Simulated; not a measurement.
# PbF6Cu, PBE: a self-consistent calculation at fixed positions

Program: an electronic-structure code (development build), plane waves with its own PAW datasets. The cell is a known structure type with other elements put in, at an estimated volume. It was generated, and needn't be a real material.

## Input

Lengths are in Å, energies in eV and positions fractional. Keys for the starting density, mixing and convergence are left out.

```yaml
crystal:
  lattice:
    - [2.631808, 4.558424, 0.0]
    - [-2.631808, 4.558424, 0.0]
    - [0.0, -3.038946, 4.76521]
  atoms:
    - { symbol: Pb, position: [0.5, 0.5, 0.5] }
    - { symbol: F, position: [0.239, 0.619, 0.76] }
    - { symbol: F, position: [0.902, 0.239, 0.76] }
    - { symbol: F, position: [0.619, 0.902, 0.76] }
    - { symbol: F, position: [0.761, 0.381, 0.24] }
    - { symbol: F, position: [0.098, 0.761, 0.24] }
    - { symbol: F, position: [0.381, 0.098, 0.24] }
    - { symbol: Cu, position: [0.0, 0.0, 0.0] }
kpoints:
  mp_grid: { grid: [4, 4, 4], shift: [0.0, 0.0, 0.5] }
magnetization:
  spin_polarized: true
  magnetic_field: 169.82
scf:
  occupations: { method: cold, width: 0.1106 }
hamiltonian:
  pseudopotentials: { kind: paw }
  xc: pbe
basis:
  ecutwfc: 420
```

## Result

- Free energy: -23379.0219 eV per cell, -2922.3777 eV per atom (its zero depends on the PAW datasets)
- Energy extrapolated to zero smearing: -23379.0187 eV per cell
- Valence electrons: 75
- k-points at the start of the run: 32 (the crystal's symmetry wasn't imposed)
- Spin: collinear
- Total spin moment of the cell: about 1.0 μB

Electrons near each atom are the smooth valence density's integral over a sphere (radii in Å: Pb 1.40, F 0.96, Cu 1.40). The spheres may overlap, only waves up to 11 Å⁻¹ are summed, and the values aren't ionic charges. The spin moments are the program's own, from other spheres that don't overlap.

| Atom | Electrons | Spin moment, μB |
|---|---|---|
| Pb 1 | 12.02 | -0.01 |
| F 2 | 6.67 | 0.04 |
| F 3 | 6.67 | 0.04 |
| F 4 | 6.67 | 0.04 |
| F 5 | 6.67 | 0.04 |
| F 6 | 6.67 | 0.04 |
| F 7 | 6.67 | 0.04 |
| Cu 8 | 18.74 | 0.78 |

Long-wave Fourier components of the smooth valence density, as its integral over the cell times exp(-iG·r), in electrons:

| h k l | d, Å | Re | Im |
|---|---|---|---|
| 0 0 1 | 4.765 | 8.75 | 0.00 |
| 0 1 0 | 4.343 | 8.38 | 0.00 |
| 1 0 0 | 4.343 | 8.38 | 0.00 |
| 1 1 -1 | 4.343 | 8.38 | 0.00 |
| 1 1 0 | 3.843 | 27.8 | 0.00 |
| 0 1 -1 | 3.843 | 27.8 | 0.00 |
| 1 0 -1 | 3.843 | 27.8 | 0.00 |
| 0 1 1 | 2.812 | 18.2 | 0.00 |
| 1 0 1 | 2.812 | 18.2 | 0.00 |
| 1 1 -2 | 2.812 | 18.2 | 0.00 |
| 1 -1 0 | 2.632 | 5.31 | 0.00 |
| 1 2 -1 | 2.632 | 5.31 | 0.00 |
| 2 1 -1 | 2.632 | 5.31 | 0.00 |
| 1 1 1 | 2.422 | 5.92 | 0.00 |

This state isn't known to be the ground state.
